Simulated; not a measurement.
# Sn2Zn2S8Li4, r2SCAN: a self-consistent calculation at fixed positions

Program: an electronic-structure code (development build), plane waves with its own PAW datasets. The cell is a known structure type with other elements put in, then strained and with its atoms displaced. It was generated, and needn't be a real material.

## Input

Lengths are in Å, energies in eV and positions fractional. Keys for the starting density, mixing and convergence are left out.

```yaml
crystal:
  lattice:
    - [7.917416, 0.014193, 0.089439]
    - [0.012432, 6.834051, 0.10471]
    - [0.072947, 0.0975, 6.22217]
  atoms:
    - { symbol: Sn, position: [0.4906, 0.168981, 0.803139] }
    - { symbol: Sn, position: [0.996087, 0.833562, 0.30833] }
    - { symbol: Zn, position: [0.503729, 0.827405, 0.318678] }
    - { symbol: Zn, position: [0.997251, 0.145472, 0.822796] }
    - { symbol: S, position: [0.483921, 0.180408, 0.168913] }
    - { symbol: S, position: [0.998717, 0.810158, 0.691153] }
    - { symbol: S, position: [0.505699, 0.853921, 0.703728] }
    - { symbol: S, position: [0.997504, 0.171525, 0.192559] }
    - { symbol: S, position: [0.258128, 0.338089, 0.677866] }
    - { symbol: S, position: [0.233764, 0.661557, 0.180848] }
    - { symbol: S, position: [0.745083, 0.344894, 0.667766] }
    - { symbol: S, position: [0.759181, 0.655141, 0.192961] }
    - { symbol: Li, position: [0.242717, 0.331344, 0.310262] }
    - { symbol: Li, position: [0.24302, 0.679835, 0.797196] }
    - { symbol: Li, position: [0.751817, 0.330052, 0.307772] }
    - { symbol: Li, position: [0.741416, 0.666202, 0.804703] }
kpoints:
  mp_grid: { grid: [3, 3, 3], shift: [0.0, 0.0, 0.5] }
magnetization:
  spin_polarized: false
scf:
  occupations: { method: fermi_dirac }
  lower_state_search: "off"
hamiltonian:
  pseudopotentials: { kind: paw }
  xc: r2scan
basis:
  ecutwfc: 500
```

## Result

- Free energy: -26811.1159 eV per cell, -1675.6947 eV per atom (its zero depends on the PAW datasets)
- Energy extrapolated to zero smearing: -26811.1159 eV per cell
- Valence electrons: 112
- k-points at the start of the run: 14
- Spin: not polarised

Electrons near each atom are the smooth valence density's integral over a sphere (radii in Å: Sn 1.40, Zn 1.40, S 1.32, Li 1.40). The spheres may overlap, only waves up to 11 Å⁻¹ are summed, and the values aren't ionic charges.

| Atom | Electrons |
|---|---|
| Sn 1 | 12.56 |
| Sn 2 | 12.41 |
| Zn 3 | 11.02 |
| Zn 4 | 11.09 |
| S 5 | 5.46 |
| S 6 | 5.43 |
| S 7 | 5.50 |
| S 8 | 5.43 |
| S 9 | 5.44 |
| S 10 | 5.40 |
| S 11 | 5.37 |
| S 12 | 5.41 |
| Li 13 | 3.08 |
| Li 14 | 3.02 |
| Li 15 | 3.09 |
| Li 16 | 3.00 |

Long-wave Fourier components of the smooth valence density, as the integral over the cell of the density times exp(-iG·r), in electrons:

| h k l | d, Å | Re | Im |
|---|---|---|---|
| 1 0 0 | 7.916 | 0.58 | -0.17 |
| 0 1 0 | 6.832 | 17.3 | 0.56 |
| 0 0 1 | 6.219 | -0.19 | 0.18 |
| 1 1 0 | 5.180 | -0.80 | 3.08 |
| 1 -1 0 | 5.164 | 1.81 | -4.11 |
| 1 0 1 | 4.946 | 1.43 | -4.65 |
| 1 0 -1 | 4.837 | 0.07 | 2.50 |
| 0 1 1 | 4.671 | 25.4 | -8.48 |
| 0 1 -1 | 4.529 | -22.4 | -12.1 |
| 1 1 1 | 4.057 | -0.37 | -0.40 |
| 1 -1 -1 | 3.989 | -0.77 | 0.39 |
| 2 0 0 | 3.958 | 29.6 | 1.44 |
| 1 -1 1 | 3.957 | 2.49 | -0.79 |
| 1 1 -1 | 3.907 | 2.11 | 0.45 |

This state isn't known to be the ground state.
